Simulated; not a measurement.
# Cu4Zn2Si2S8, r2SCAN: a self-consistent calculation at fixed positions

Program: an electronic-structure code (development build), plane waves with its own PAW datasets. The cell is a slab in vacuum. It was generated, and needn't be a real material.

## Input

Lengths are in Å, energies in eV and positions fractional. Keys for the starting density, mixing and convergence are left out.

```yaml
crystal:
  lattice:
    - [8.866201, 0.0, 0.0]
    - [-0.008748, -7.436083, 0.0]
    - [0.0, 0.0, 11.90696]
  atoms:
    - { symbol: Cu, position: [0.325083, 0.249099, 0.110312] }
    - { symbol: Cu, position: [0.867147, 0.246617, 0.053784] }
    - { symbol: Cu, position: [0.324635, 0.748345, 0.114425] }
    - { symbol: Cu, position: [0.879273, 0.724804, 0.049143] }
    - { symbol: Zn, position: [0.608375, 0.989887, 0.242178] }
    - { symbol: Zn, position: [0.032887, 0.516749, 0.293258] }
    - { symbol: Si, position: [0.068282, 0.006026, 0.277203] }
    - { symbol: Si, position: [0.630757, 0.493242, 0.248719] }
    - { symbol: S, position: [0.444523, 0.022433, 0.066466] }
    - { symbol: S, position: [0.838677, 0.517595, 0.172378] }
    - { symbol: S, position: [0.905008, 0.009665, 0.146881] }
    - { symbol: S, position: [0.464224, 0.499598, 0.11156] }
    - { symbol: S, position: [0.61791, 0.262545, 0.331291] }
    - { symbol: S, position: [0.185447, 0.252884, 0.291297] }
    - { symbol: S, position: [0.612194, 0.755047, 0.315779] }
    - { symbol: S, position: [0.168238, 0.774298, 0.271206] }
kpoints:
  mp_grid: { grid: [2, 3, 1], shift: [0.5, 0.0, 0.0] }
magnetization:
  spin_polarized: false
scf:
  occupations: { method: methfessel_paxton, width: 0.1038 }
  lower_state_search: "off"
hamiltonian:
  pseudopotentials: { kind: paw }
  xc: r2scan
basis:
  ecutwfc: 500
```

## Result

- Free energy: -41701.0327 eV per cell, -2606.3145 eV per atom (its zero depends on the PAW datasets)
- Energy extrapolated to zero smearing: -41701.0321 eV per cell
- Valence electrons: 156
- k-points at the start of the run: 3
- Spin: not polarised

Electrons near each atom are the smooth valence density's integral over a sphere (radii in Å: Cu 1.40, Zn 1.40, Si 1.40, S 1.32). The spheres may overlap, only waves up to 11 Å⁻¹ are summed, and the values aren't ionic charges.

| Atom | Electrons |
|---|---|
| Cu 1 | 18.73 |
| Cu 2 | 18.38 |
| Cu 3 | 18.50 |
| Cu 4 | 18.32 |
| Zn 5 | 11.59 |
| Zn 6 | 11.26 |
| Si 7 | 4.02 |
| Si 8 | 4.32 |
| S 9 | 5.42 |
| S 10 | 5.70 |
| S 11 | 5.58 |
| S 12 | 5.50 |
| S 13 | 5.55 |
| S 14 | 5.39 |
| S 15 | 5.72 |
| S 16 | 5.63 |

Long-wave Fourier components of the smooth valence density, as its integral over the cell times exp(-iG·r), in electrons:

| h k l | d, Å | Re | Im |
|---|---|---|---|
| 0 0 1 | 11.907 | 68.8 | -103 |
| 1 0 0 | 8.866 | 4.97 | 1.42 |
| 0 1 0 | 7.436 | -1.79 | 0.81 |
| 1 0 1 | 7.111 | 0.70 | 3.07 |
| 1 0 -1 | 7.111 | 10.5 | -1.05 |
| 0 1 1 | 6.307 | 3.68 | 1.35 |
| 0 1 -1 | 6.307 | 0.48 | -1.62 |
| 0 0 2 | 5.954 | -6.37 | -56.4 |
| 1 -1 0 | 5.701 | -13.9 | -0.80 |
| 1 1 0 | 5.694 | -13.4 | 3.83 |
| 1 -1 1 | 5.142 | 2.81 | 8.46 |
| 1 -1 -1 | 5.142 | -2.25 | -15.6 |
| 1 1 1 | 5.137 | 5.36 | 10.3 |
| 1 1 -1 | 5.137 | -2.79 | -12.6 |

This state isn't known to be the ground state.
